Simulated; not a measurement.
# SiH4, r2SCAN: a self-consistent calculation at fixed positions

Program: an electronic-structure code (development build), plane waves with its own PAW datasets. The system is an isolated atom, molecule or cluster in a periodic box.

## Input

Lengths are in Å, energies in eV and positions fractional. Keys for the starting density, mixing and convergence are left out.

```yaml
crystal:
  lattice:
    - [9.828754, 0.0, 0.0]
    - [0.0, 9.847152, 0.0]
    - [0.0, 0.0, 9.494756]
  atoms:
    - { symbol: Si, position: [0.525203103, 0.488429867, 0.487127087] }
    - { symbol: H, position: [0.391821665, 0.452209755, 0.534309842] }
    - { symbol: H, position: [0.504782503, 0.608910392, 0.405604789] }
    - { symbol: H, position: [0.608178335, 0.521272103, 0.594395211] }
    - { symbol: H, position: [0.584492576, 0.391089608, 0.4111163] }
kpoints:
  mp_grid: { grid: [1, 1, 1], shift: [0.0, 0.0, 0.0] }
magnetization:
  spin_polarized: false
scf:
  occupations: { method: fermi_dirac }
  lower_state_search: "off"
hamiltonian:
  pseudopotentials: { kind: paw }
  xc: r2scan
basis:
  ecutwfc: 500
```

## Result

- Free energy: -702.2519 eV per cell, -140.4504 eV per atom (its zero depends on the PAW datasets)
- Energy extrapolated to zero smearing: -702.2519 eV per cell
- Valence electrons: 8
- k-points at the start of the run: 1
- Spin: not polarised

Electrons near each atom are the smooth valence density's integral over a sphere (radii in Å: Si 1.40, H 0.66). The spheres may overlap, only waves up to 11 Å⁻¹ are summed, and the values aren't ionic charges.

| Atom | Electrons |
|---|---|
| Si 1 | 4.45 |
| H 2 | 0.76 |
| H 3 | 0.76 |
| H 4 | 0.82 |
| H 5 | 0.83 |

Long-wave Fourier components of the smooth valence density, as its integral over the cell times exp(-iG·r), in electrons:

| h k l | d, Å | Re | Im |
|---|---|---|---|
| 0 1 0 | 9.847 | -6.91 | -0.39 |
| 1 0 0 | 9.829 | -6.80 | 1.07 |
| 0 0 1 | 9.495 | -6.86 | -0.59 |
| 1 1 0 | 6.957 | 5.92 | -0.66 |
| 1 -1 0 | 6.957 | 5.80 | -1.14 |
| 0 1 1 | 6.835 | 5.94 | 0.71 |
| 0 1 -1 | 6.835 | 5.95 | 0.08 |
| 1 0 1 | 6.829 | 5.93 | -0.16 |
| 1 0 -1 | 6.829 | 5.73 | -1.47 |
| 1 1 1 | 5.612 | -5.14 | -0.22 |
| 1 1 -1 | 5.612 | -4.99 | 1.07 |
| 1 -1 1 | 5.612 | -5.00 | 0.78 |
| 1 -1 -1 | 5.612 | -5.02 | 1.08 |
| 0 2 0 | 4.924 | 4.37 | 0.60 |

This state isn't known to be the ground state.
